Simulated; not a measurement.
# Rb2Sb2O4, r2SCAN: a self-consistent calculation at fixed positions

Program: an electronic-structure code (development build), plane waves with its own PAW datasets. The cell is a known structure type with other elements put in, at an estimated volume. It was generated, and needn't be a real material.

## Input

Lengths are in Å, energies in eV and positions fractional. Keys for the starting density, mixing and convergence are left out.

```yaml
crystal:
  lattice:
    - [4.017094, 4.845124, 0.0]
    - [4.017094, -4.845124, 0.0]
    - [2.921958, 0.0, -4.694323]
  atoms:
    - { symbol: Rb, position: [0.64782, 0.35218, 0.75] }
    - { symbol: Rb, position: [0.35218, 0.64782, 0.25] }
    - { symbol: Sb, position: [0.08025, 0.91975, 0.75] }
    - { symbol: Sb, position: [0.91975, 0.08025, 0.25] }
    - { symbol: O, position: [0.7868, 0.8742, 0.7015] }
    - { symbol: O, position: [0.1258, 0.2132, 0.7985] }
    - { symbol: O, position: [0.2132, 0.1258, 0.2985] }
    - { symbol: O, position: [0.8742, 0.7868, 0.2015] }
kpoints:
  mp_grid: { grid: [3, 3, 4], shift: [0.5, 0.5, 0.5] }
magnetization:
  spin_polarized: false
scf:
  occupations: { method: fermi_dirac }
  lower_state_search: "off"
hamiltonian:
  pseudopotentials: { kind: paw }
  xc: r2scan
basis:
  ecutwfc: 500
```

## Result

- Free energy: -21831.0754 eV per cell, -2728.8844 eV per atom (its zero depends on the PAW datasets)
- Energy extrapolated to zero smearing: -21831.0754 eV per cell
- Valence electrons: 72
- k-points at the start of the run: 12
- Spin: not polarised

Electrons near each atom are the smooth valence density's integral over a sphere (radii in Å: Rb 1.40, Sb 1.40, O 0.95). The spheres may overlap, only waves up to 11 Å⁻¹ are summed, and the values aren't ionic charges.

| Atom | Electrons |
|---|---|
| Rb 1 | 7.46 |
| Rb 2 | 7.46 |
| Sb 3 | 13.53 |
| Sb 4 | 13.53 |
| O 5 | 5.75 |
| O 6 | 5.75 |
| O 7 | 5.75 |
| O 8 | 5.75 |

Long-wave Fourier components of the smooth valence density, as the integral over the cell of the density times exp(-iG·r), in electrons:

| h k l | d, Å | Re | Im |
|---|---|---|---|
| 0 1 0 | 5.578 | 23.9 | 0.00 |
| 1 0 0 | 5.578 | 23.9 | 0.00 |
| 1 -1 0 | 4.845 | 27.5 | 0.00 |
| 0 1 1 | 4.740 | -0.07 | 0.00 |
| 1 0 1 | 4.740 | 0.07 | 0.00 |
| 1 1 0 | 3.410 | 18.6 | 0.00 |
| 1 -1 -1 | 3.371 | -15.7 | 0.00 |
| 1 -1 1 | 3.371 | 15.7 | 0.00 |
| 0 2 1 | 3.044 | -30.7 | 0.00 |
| 2 0 1 | 3.044 | 30.7 | 0.00 |
| 0 1 -1 | 3.008 | -1.51 | 0.00 |
| 1 0 -1 | 3.008 | 1.51 | 0.00 |
| 1 -2 0 | 2.919 | 14.0 | 0.00 |
| 2 -1 0 | 2.919 | 14.0 | 0.00 |

This state isn't known to be the ground state.
